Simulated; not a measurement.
# Gd2Pb5Ga, PBE: a self-consistent calculation at fixed positions

Program: an electronic-structure code (development build), plane waves with its own PAW datasets. The cell is a crystal's, with a point defect. It was generated, and needn't be a real material.

## Input

Lengths are in Å, energies in eV and positions fractional. Keys for the starting density, mixing and convergence are left out.

```yaml
crystal:
  lattice:
    - [9.832608, 0.022207, 0.216546]
    - [0.011103, 4.895331, -0.087144]
    - [0.108273, -0.087144, 4.736892]
  atoms:
    - { symbol: Gd, position: [0.003944, 0.053496, 0.036006] }
    - { symbol: Gd, position: [0.454992, 0.016765, 0.935512] }
    - { symbol: Pb, position: [0.014909, 0.50563, 0.470989] }
    - { symbol: Pb, position: [0.509811, 0.450305, 0.525855] }
    - { symbol: Pb, position: [0.240499, 0.979199, 0.519366] }
    - { symbol: Pb, position: [0.735666, 0.998278, 0.476942] }
    - { symbol: Pb, position: [0.198959, 0.520605, 0.074212] }
    - { symbol: Ga, position: [0.75097, 0.462309, 0.013262] }
kpoints:
  mp_grid: { grid: [2, 4, 4], shift: [0.5, 0.0, 0.0] }
magnetization:
  spin_polarized: false
scf:
  occupations: { method: fermi_dirac }
  lower_state_search: "off"
hamiltonian:
  pseudopotentials: { kind: paw }
  xc: pbe
basis:
  ecutwfc: 420
```

## Result

- Free energy: -81966.1066 eV per cell, -10245.7633 eV per atom (its zero depends on the PAW datasets)
- Energy extrapolated to zero smearing: -81965.2394 eV per cell
- Valence electrons: 119
- k-points at the start of the run: 16
- Spin: not polarised

Electrons near each atom are the smooth valence density's integral over a sphere (radii in Å: Gd 1.40, Pb 1.40, Ga 1.40). The spheres may overlap, only waves up to 11 Å⁻¹ are summed, and the values aren't ionic charges.

| Atom | Electrons |
|---|---|
| Gd 1 | 15.93 |
| Gd 2 | 15.86 |
| Pb 3 | 12.22 |
| Pb 4 | 12.07 |
| Pb 5 | 12.14 |
| Pb 6 | 12.00 |
| Pb 7 | 12.26 |
| Ga 8 | 11.69 |

Long-wave Fourier components of the smooth valence density, as its integral over the cell times exp(-iG·r), in electrons:

| h k l | d, Å | Re | Im |
|---|---|---|---|
| 1 0 0 | 9.825 | 4.43 | -5.52 |
| 2 0 0 | 4.912 | 6.49 | -5.91 |
| 0 1 0 | 4.893 | 6.52 | -8.85 |
| 0 0 1 | 4.731 | 5.10 | -3.71 |
| 1 1 0 | 4.390 | 0.55 | -3.75 |
| 1 -1 0 | 4.370 | -8.77 | -5.37 |
| 1 0 1 | 4.340 | 4.96 | -14.2 |
| 1 0 -1 | 4.190 | 4.01 | 11.4 |
| 2 0 1 | 3.487 | -0.43 | 11.1 |
| 2 1 0 | 3.477 | 4.77 | 3.61 |
| 0 1 -1 | 3.465 | 3.72 | -11.9 |
| 2 -1 0 | 3.457 | 2.71 | 17.8 |
| 0 1 1 | 3.341 | 4.06 | 1.52 |
| 2 0 -1 | 3.334 | 9.48 | 0.63 |

This state isn't known to be the ground state.
